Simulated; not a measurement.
# Lu4Si4Mn4, PBE: a self-consistent calculation at fixed positions

Program: an electronic-structure code (development build), plane waves with its own PAW datasets. The cell is strained, with displaced atoms. It was generated, and needn't be a real material.

## Input

Lengths are in Å, energies in eV and positions fractional. Keys for the starting density, mixing and convergence are left out.

```yaml
crystal:
  lattice:
    - [6.756122, 0.004033, 0.023405]
    - [0.002343, 3.874548, 0.000374]
    - [0.026902, 0.00074, 7.96278]
  atoms:
    - { symbol: Lu, position: [0.976014, 0.24257, 0.713835] }
    - { symbol: Lu, position: [0.456065, 0.76186, 0.152019] }
    - { symbol: Lu, position: [0.508515, 0.195419, 0.828829] }
    - { symbol: Lu, position: [0.944724, 0.70531, 0.304549] }
    - { symbol: Si, position: [0.248043, 0.265811, 0.425389] }
    - { symbol: Si, position: [0.237462, 0.768213, 0.857398] }
    - { symbol: Si, position: [0.74024, 0.259792, 0.144445] }
    - { symbol: Si, position: [0.742073, 0.735265, 0.622115] }
    - { symbol: Mn, position: [0.078174, 0.233776, 0.029696] }
    - { symbol: Mn, position: [0.336912, 0.714735, 0.552096] }
    - { symbol: Mn, position: [0.64694, 0.267288, 0.472479] }
    - { symbol: Mn, position: [0.856361, 0.670555, 0.972309] }
kpoints:
  mp_grid: { grid: [3, 5, 3], shift: [0.5, 0.5, 0.0] }
magnetization:
  spin_polarized: false
scf:
  occupations: { method: fermi_dirac }
  lower_state_search: "off"
hamiltonian:
  pseudopotentials: { kind: paw }
  xc: pbe
basis:
  ecutwfc: 420
```

## Result

- Free energy: -77070.5837 eV per cell, -6422.5486 eV per atom (its zero depends on the PAW datasets)
- Energy extrapolated to zero smearing: -77070.3620 eV per cell
- Valence electrons: 176
- k-points at the start of the run: 23
- Spin: not polarised

Electrons near each atom are the smooth valence density's integral over a sphere (radii in Å: Lu 1.40, Si 1.40, Mn 1.40). The spheres may overlap, only waves up to 11 Å⁻¹ are summed, and the values aren't ionic charges.

| Atom | Electrons |
|---|---|
| Lu 1 | 23.20 |
| Lu 2 | 22.95 |
| Lu 3 | 23.06 |
| Lu 4 | 23.06 |
| Si 5 | 3.62 |
| Si 6 | 3.65 |
| Si 7 | 3.83 |
| Si 8 | 3.71 |
| Mn 9 | 14.71 |
| Mn 10 | 14.70 |
| Mn 11 | 14.59 |
| Mn 12 | 14.83 |

Long-wave Fourier components of the smooth valence density, as the integral over the cell of the density times exp(-iG·r), in electrons:

| h k l | d, Å | Re | Im |
|---|---|---|---|
| 0 0 1 | 7.963 | 10.7 | 5.02 |
| 1 0 0 | 6.756 | 4.49 | 9.79 |
| 1 0 1 | 5.169 | 1.46 | -2.94 |
| 1 0 -1 | 5.134 | -1.75 | 0.48 |
| 0 0 2 | 3.981 | -6.60 | -2.22 |
| 0 1 0 | 3.874 | -5.27 | -1.33 |
| 0 1 1 | 3.484 | 57.0 | 8.78 |
| 0 1 -1 | 3.484 | -47.0 | -8.42 |
| 1 0 2 | 3.440 | -25.4 | 1.61 |
| 1 0 -2 | 3.420 | 7.19 | -7.55 |
| 2 0 0 | 3.378 | 54.9 | 25.1 |
| 1 1 0 | 3.363 | -3.78 | -10.1 |
| 1 -1 0 | 3.359 | -19.6 | -1.05 |
| 2 0 1 | 3.117 | 26.7 | 5.96 |

This state isn't known to be the ground state. Spin polarisation was switched off, and a magnetic state may lie much lower.
